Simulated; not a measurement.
# YBaFe2O5, r2SCAN: a self-consistent calculation at fixed positions

Program: an electronic-structure code (development build), plane waves with its own PAW datasets. The cell is a slab in vacuum. It was generated, and needn't be a real material.

## Input

Lengths are in Å, energies in eV and positions fractional. Keys for the starting density, mixing and convergence are left out.

```yaml
crystal:
  lattice:
    - [4.024286, 0.0, 0.0]
    - [-0.03587, 11.181889, 0.0]
    - [0.0, 0.0, 13.032378]
  atoms:
    - { symbol: "Y", position: [0.985317, 0.733629, 0.195061], spin: 0.0 }
    - { symbol: Ba, position: [0.97995, 0.232297, 0.194866], spin: 0.0 }
    - { symbol: Fe, position: [0.504958, 0.98504, 0.199606], spin: 4.0 }
    - { symbol: Fe, position: [0.478208, 0.482292, 0.184335], spin: 4.0 }
    - { symbol: O, position: [0.480967, 0.104997, 0.09461], spin: 0.0 }
    - { symbol: O, position: [0.515389, 0.816986, 0.113761], spin: 0.0 }
    - { symbol: O, position: [0.507712, 0.389115, 0.066791], spin: 0.0 }
    - { symbol: O, position: [0.980889, 0.693882, 0.016303], spin: 0.0 }
    - { symbol: O, position: [0.954655, 0.495172, 0.167923], spin: 0.0 }
kpoints:
  mp_grid: { grid: [5, 2, 1], shift: [0.5, 0.0, 0.0] }
magnetization:
  spin_polarized: true
scf:
  occupations: { method: fermi_dirac }
hamiltonian:
  pseudopotentials: { kind: paw }
  xc: r2scan
basis:
  ecutwfc: 500
```

## Result

- Free energy: -21631.2503 eV per cell, -2403.4723 eV per atom (its zero depends on the PAW datasets)
- Energy extrapolated to zero smearing: -21631.1748 eV per cell
- Valence electrons: 83
- k-points at the start of the run: 6
- Spin: collinear
- Total spin moment of the cell: about 10.5 μB

Electrons near each atom are the smooth valence density's integral over a sphere (radii in Å: Y 1.40, Ba 1.40, Fe 1.40, O 0.95). The spheres may overlap, only waves up to 11 Å⁻¹ are summed, and the values aren't ionic charges. The spin moments are the program's own, from other spheres that don't overlap.

| Atom | Electrons | Spin moment, μB |
|---|---|---|
| Y 1 | 8.66 | -0.03 |
| Ba 2 | 7.31 | -0.01 |
| Fe 3 | 15.14 | 3.21 |
| Fe 4 | 15.62 | 2.90 |
| O 5 | 5.50 | 0.34 |
| O 6 | 5.48 | 0.29 |
| O 7 | 5.43 | 0.70 |
| O 8 | 5.22 | 1.29 |
| O 9 | 5.55 | 0.14 |

Long-wave Fourier components of the smooth valence density, as the integral over the cell of the density times exp(-iG·r), in electrons:

| h k l | d, Å | Re | Im |
|---|---|---|---|
| 0 0 1 | 13.032 | 41.9 | -62.6 |
| 0 1 0 | 11.182 | -5.42 | 4.24 |
| 0 1 1 | 8.486 | -3.43 | 5.57 |
| 0 1 -1 | 8.486 | -6.01 | 0.68 |
| 0 0 2 | 6.516 | -24.6 | -51.2 |
| 0 1 2 | 5.630 | -1.05 | 5.18 |
| 0 1 -2 | 5.630 | -2.17 | -2.87 |
| 0 2 0 | 5.591 | 13.3 | 3.71 |
| 0 2 1 | 5.138 | 6.98 | -14.2 |
| 0 2 -1 | 5.138 | -1.72 | 16.7 |
| 0 0 3 | 4.344 | -37.2 | 2.62 |
| 0 2 2 | 4.243 | -11.2 | -14.4 |
| 0 2 -2 | 4.243 | -20.0 | 7.79 |
| 0 1 3 | 4.049 | 0.21 | 2.29 |

This state isn't known to be the ground state.
